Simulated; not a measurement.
# Pr2O2I2B3C2Y2, a composed functional: a self-consistent calculation at fixed positions

Program: an electronic-structure code (development build), plane waves with its own PAW datasets. The cell is a stack of two films. It was generated, and needn't be a real material.

## Input

Lengths are in Å, energies in eV and positions fractional. Keys for the starting density, mixing and convergence are left out.

```yaml
crystal:
  lattice:
    - [8.90279, -0.046512, 0.004598]
    - [-0.020241, 3.83411, 0.000721]
    - [0.004049, 0.001459, 8.051321]
  atoms:
    - { symbol: Pr, position: [0.23118, 0.827572, 0.427172] }
    - { symbol: Pr, position: [0.980048, 0.355993, 0.150668] }
    - { symbol: O, position: [0.105645, 0.839571, 0.148298] }
    - { symbol: O, position: [0.105099, 0.322667, 0.422702] }
    - { symbol: I, position: [0.778895, 0.801173, 0.443831] }
    - { symbol: I, position: [0.432955, 0.323378, 0.14695] }
    - { symbol: B, position: [0.225583, 0.273662, 0.748444] }
    - { symbol: C, position: [0.077796, 0.281385, 0.855635] }
    - { symbol: C, position: [0.359835, 0.267604, 0.666703] }
    - { symbol: B, position: [0.705197, 0.284326, 0.641666] }
    - { symbol: B, position: [0.737347, 0.279537, 0.879138] }
    - { symbol: "Y", position: [0.521262, 0.784112, 0.791186] }
    - { symbol: "Y", position: [0.935444, 0.778606, 0.742391] }
kpoints:
  mp_grid: { grid: [2, 5, 3], shift: [0.5, 0.0, 0.0] }
magnetization:
  spin_polarized: false
scf:
  occupations: { method: fermi_dirac }
  lower_state_search: "off"
hamiltonian:
  pseudopotentials: { kind: paw }
  xc: { exchange: { rpw86: 0.4, pbe: 0.6 }, correlation: lda }
basis:
  ecutwfc: 420
```

## Result

- Free energy: -39211.9746 eV per cell, -3016.3057 eV per atom (its zero depends on the PAW datasets)
- Energy extrapolated to zero smearing: -39211.5320 eV per cell
- Valence electrons: 111
- k-points at the start of the run: 15
- Spin: not polarised

Electrons near each atom are the smooth valence density's integral over a sphere (radii in Å: Pr 1.40, O 0.95, I 1.40, B 1.15, C 1.06, Y 1.40). The spheres may overlap, only waves up to 11 Å⁻¹ are summed, and the values aren't ionic charges.

| Atom | Electrons |
|---|---|
| Pr 1 | 10.47 |
| Pr 2 | 10.53 |
| O 3 | 5.68 |
| O 4 | 5.71 |
| I 5 | 15.20 |
| I 6 | 15.16 |
| B 7 | 3.59 |
| C 8 | 3.80 |
| C 9 | 4.01 |
| B 10 | 2.54 |
| B 11 | 2.49 |
| Y 12 | 8.75 |
| Y 13 | 8.95 |

Long-wave Fourier components of the smooth valence density, as its integral over the cell times exp(-iG·r), in electrons:

| h k l | d, Å | Re | Im |
|---|---|---|---|
| 1 0 0 | 8.902 | 10.1 | -5.05 |
| 0 0 1 | 8.051 | -7.56 | -7.49 |
| 1 0 1 | 5.974 | -15.8 | -10.2 |
| 1 0 -1 | 5.968 | 3.56 | -0.95 |
| 2 0 0 | 4.451 | 6.65 | 5.95 |
| 0 0 2 | 4.026 | -7.83 | -2.75 |
| 2 0 1 | 3.897 | 29.2 | 2.42 |
| 2 0 -1 | 3.894 | 27.7 | 1.67 |
| 0 1 0 | 3.834 | -1.70 | 2.12 |
| 1 0 2 | 3.670 | -3.42 | 10.4 |
| 1 0 -2 | 3.667 | 11.1 | -2.12 |
| 1 -1 0 | 3.535 | 14.9 | -3.63 |
| 1 1 0 | 3.508 | -12.0 | 8.29 |
| 0 1 1 | 3.462 | -15.7 | -12.8 |

This state isn't known to be the ground state.
